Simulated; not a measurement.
# PtEu3B6, r2SCAN: a self-consistent calculation at fixed positions

Program: an electronic-structure code (development build), plane waves with its own PAW datasets. The cell is a known structure type with other elements put in, at an estimated volume. It was generated, and needn't be a real material.

## Input

Lengths are in Å, energies in eV and positions fractional. Keys for the starting density, mixing and convergence are left out.

```yaml
crystal:
  lattice:
    - [3.63706343, 0.0, 0.0]
    - [-0.08750733, 5.51542916, 0.0]
    - [-1.55659083, -0.12625391, 6.76484676]
  atoms:
    - { symbol: Pt, position: [0.0, 0.0, 0.0] }
    - { symbol: Eu, position: [0.388, 0.478, 0.2379] }
    - { symbol: Eu, position: [0.612, 0.522, 0.7621] }
    - { symbol: B, position: [0.162, 0.303, 0.885] }
    - { symbol: B, position: [0.838, 0.697, 0.115] }
    - { symbol: B, position: [0.484, 0.741, 0.478] }
    - { symbol: B, position: [0.516, 0.259, 0.522] }
    - { symbol: B, position: [0.13, 0.797, 0.793] }
    - { symbol: B, position: [0.87, 0.203, 0.207] }
    - { symbol: Eu, position: [0.0, 0.0, 0.5] }
kpoints:
  mp_grid: { grid: [5, 3, 3], shift: [0.0, 0.0, 0.0] }
magnetization:
  spin_polarized: true
scf:
  occupations: { method: gaussian, width: 0.0286 }
hamiltonian:
  pseudopotentials: { kind: paw }
  xc: r2scan
basis:
  ecutwfc: 500
```

## Result

- Free energy: -39802.0488 eV per cell, -3980.2049 eV per atom (its zero depends on the PAW datasets)
- Energy extrapolated to zero smearing: -39802.0473 eV per cell
- Valence electrons: 87
- k-points at the start of the run: 23
- Spin: collinear
- Total spin moment of the cell: about 7.6 μB

Electrons near each atom are the smooth valence density's integral over a sphere (radii in Å: Pt 1.40, Eu 1.40, B 1.15). The spheres may overlap, only waves up to 11 Å⁻¹ are summed, and the values aren't ionic charges. The spin moments are the program's own, from other spheres that don't overlap.

| Atom | Electrons | Spin moment, μB |
|---|---|---|
| Pt 1 | 17.71 | 0.03 |
| Eu 2 | 15.49 | 6.11 |
| Eu 3 | 15.49 | 6.11 |
| B 4 | 2.82 | 0.11 |
| B 5 | 2.82 | 0.11 |
| B 6 | 2.84 | 0.05 |
| B 7 | 2.84 | 0.05 |
| B 8 | 2.93 | 0.07 |
| B 9 | 2.93 | 0.07 |
| Eu 10 | 15.41 | -6.17 |

Long-wave Fourier components of the smooth valence density, as its integral over the cell times exp(-iG·r), in electrons:

| h k l | d, Å | Re | Im |
|---|---|---|---|
| 0 0 1 | 6.765 | 3.53 | 0.00 |
| 0 1 0 | 5.514 | 1.05 | 0.00 |
| 0 1 -1 | 4.314 | 3.16 | 0.00 |
| 0 1 1 | 4.236 | -5.05 | 0.00 |
| 1 0 0 | 3.544 | 7.18 | 0.00 |
| 1 0 -1 | 3.476 | 15.2 | 0.00 |
| 0 0 2 | 3.382 | 2.26 | 0.00 |
| 1 -1 0 | 3.008 | 37.1 | 0.00 |
| 1 1 0 | 2.955 | 33.0 | 0.00 |
| 1 -1 -1 | 2.954 | -7.91 | 0.00 |
| 1 1 -1 | 2.928 | -12.4 | 0.00 |
| 0 1 -2 | 2.908 | 37.3 | 0.00 |
| 1 0 1 | 2.884 | -4.91 | 0.00 |
| 0 1 2 | 2.860 | 36.9 | 0.00 |

This state isn't known to be the ground state.
